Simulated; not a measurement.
# KRu4O8, a composed functional: a self-consistent calculation at fixed positions

Program: an electronic-structure code (development build), plane waves with its own PAW datasets. The cell is strained, with displaced atoms. It was generated, and needn't be a real material.

## Input

Lengths are in Å, energies in eV and positions fractional. Keys for the starting density, mixing and convergence are left out.

```yaml
crystal:
  lattice:
    - [-0.005686, -0.022662, 3.231279]
    - [5.022275, -5.094313, 1.642385]
    - [5.062891, 5.129243, -1.660303]
  atoms:
    - { symbol: K, position: [0.555868, 0.96564, 0.989967] }
    - { symbol: Ru, position: [0.072207, 0.173428, 0.508774] }
    - { symbol: Ru, position: [0.336267, 0.487995, 0.195641] }
    - { symbol: Ru, position: [0.872568, 0.844561, 0.456908] }
    - { symbol: Ru, position: [0.613446, 0.510446, 0.822671] }
    - { symbol: O, position: [0.248633, 0.950684, 0.369364] }
    - { symbol: O, position: [0.180587, 0.658726, 0.957643] }
    - { symbol: O, position: [0.839871, 0.06389, 0.658639] }
    - { symbol: O, position: [0.85341, 0.373421, 0.049978] }
    - { symbol: O, position: [0.213813, 0.401479, 0.705891] }
    - { symbol: O, position: [0.547091, 0.300209, 0.386395] }
    - { symbol: O, position: [0.791217, 0.616584, 0.302048] }
    - { symbol: O, position: [0.410277, 0.67921, 0.601198] }
kpoints:
  mp_grid: { grid: [6, 3, 3], shift: [0.0, 0.0, 0.0] }
magnetization:
  spin_polarized: false
scf:
  occupations: { method: fermi_dirac }
  lower_state_search: "off"
hamiltonian:
  pseudopotentials: { kind: paw }
  xc: { exchange: { rpbe: 0.46, slater: 0.54 }, correlation: vwn5 }
basis:
  ecutwfc: 420
```

## Result

- Free energy: -29399.9577 eV per cell, -2261.5352 eV per atom (its zero depends on the PAW datasets)
- Energy extrapolated to zero smearing: -29399.7958 eV per cell
- Valence electrons: 121
- k-points at the start of the run: 28
- Spin: not polarised

Electrons near each atom are the smooth valence density's integral over a sphere (radii in Å: K 1.40, Ru 1.40, O 0.95). The spheres may overlap, only waves up to 11 Å⁻¹ are summed, and the values aren't ionic charges.

| Atom | Electrons |
|---|---|
| K 1 | 7.83 |
| Ru 2 | 16.02 |
| Ru 3 | 15.56 |
| Ru 4 | 15.76 |
| Ru 5 | 15.99 |
| O 6 | 5.84 |
| O 7 | 5.64 |
| O 8 | 5.72 |
| O 9 | 5.70 |
| O 10 | 5.77 |
| O 11 | 5.76 |
| O 12 | 5.69 |
| O 13 | 5.60 |

Long-wave Fourier components of the smooth valence density, as its integral over the cell times exp(-iG·r), in electrons:

| h k l | d, Å | Re | Im |
|---|---|---|---|
| 0 0 1 | 7.196 | -17.6 | -3.07 |
| 0 1 0 | 7.147 | -15.9 | 1.25 |
| 0 1 -1 | 5.100 | -25.8 | 3.50 |
| 0 1 1 | 5.043 | -20.8 | 2.61 |
| 0 0 2 | 3.598 | 10.8 | 7.47 |
| 0 2 0 | 3.574 | 16.7 | 2.33 |
| 0 1 -2 | 3.228 | 35.2 | -1.66 |
| 0 2 -1 | 3.215 | 12.0 | 1.22 |
| 0 1 2 | 3.199 | 18.4 | 4.27 |
| 0 2 1 | 3.186 | 28.0 | 4.58 |
| 1 1 -1 | 3.093 | -10.2 | -4.58 |
| 1 0 -1 | 3.080 | -11.0 | 1.81 |
| 1 1 0 | 3.074 | 12.0 | 1.94 |
| 1 0 0 | 3.068 | -0.52 | 0.17 |

This state isn't known to be the ground state.
